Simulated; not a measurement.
# SrO5GeTe, r2SCAN: a self-consistent calculation at fixed positions

Program: an electronic-structure code (development build), plane waves with its own PAW datasets. The cell is a crystal's, with a point defect. It was generated, and needn't be a real material.

## Input

Lengths are in Å, energies in eV and positions fractional. Keys for the starting density, mixing and convergence are left out.

```yaml
crystal:
  lattice:
    - [2.609857, 4.512277, 0.001022]
    - [-2.604384, 4.509117, -0.00414]
    - [0.005507, -0.00192, 5.558168]
  atoms:
    - { symbol: Sr, position: [0.019435, 0.996374, 0.008594] }
    - { symbol: O, position: [0.380078, 0.614921, 0.312758] }
    - { symbol: O, position: [0.980969, 0.361472, 0.307225] }
    - { symbol: O, position: [0.617809, 0.014834, 0.3124] }
    - { symbol: O, position: [0.63682, 0.36539, 0.678064] }
    - { symbol: O, position: [0.36685, 0.988233, 0.684709] }
    - { symbol: Ge, position: [0.671645, 0.655293, 0.482105] }
    - { symbol: Te, position: [0.350863, 0.334088, 0.514334] }
kpoints:
  mp_grid: { grid: [4, 4, 3], shift: [0.5, 0.0, 0.0] }
magnetization:
  spin_polarized: false
scf:
  occupations: { method: fermi_dirac }
  lower_state_search: "off"
hamiltonian:
  pseudopotentials: { kind: paw }
  xc: r2scan
basis:
  ecutwfc: 500
```

## Result

- Free energy: -17696.0124 eV per cell, -2212.0016 eV per atom (its zero depends on the PAW datasets)
- Energy extrapolated to zero smearing: -17696.0122 eV per cell
- Valence electrons: 70
- k-points at the start of the run: 24
- Spin: not polarised

Electrons near each atom are the smooth valence density's integral over a sphere (radii in Å: Sr 1.40, O 0.95, Ge 1.40, Te 1.40). The spheres may overlap, only waves up to 11 Å⁻¹ are summed, and the values aren't ionic charges.

| Atom | Electrons |
|---|---|
| Sr 1 | 7.97 |
| O 2 | 5.84 |
| O 3 | 5.72 |
| O 4 | 5.78 |
| O 5 | 5.87 |
| O 6 | 5.72 |
| Ge 7 | 13.79 |
| Te 8 | 15.07 |

Long-wave Fourier components of the smooth valence density, as its integral over the cell times exp(-iG·r), in electrons:

| h k l | d, Å | Re | Im |
|---|---|---|---|
| 0 0 1 | 5.558 | -28.5 | -6.02 |
| 1 0 0 | 4.517 | -15.4 | 0.10 |
| 0 1 0 | 4.512 | -6.13 | -5.52 |
| 1 1 0 | 4.511 | -2.44 | -4.44 |
| 1 0 1 | 3.508 | 22.2 | -5.79 |
| 0 1 -1 | 3.507 | 12.7 | -1.00 |
| 1 1 -1 | 3.504 | 12.3 | -1.94 |
| 1 0 -1 | 3.503 | 17.5 | 2.57 |
| 1 1 1 | 3.501 | 14.9 | 3.08 |
| 0 1 1 | 3.500 | 20.3 | 5.48 |
| 0 0 2 | 2.779 | 6.63 | 2.25 |
| 1 -1 0 | 2.607 | 11.1 | 0.34 |
| 2 1 0 | 2.606 | 12.4 | -5.92 |
| 1 2 0 | 2.604 | 8.89 | 2.94 |

This state isn't known to be the ground state.
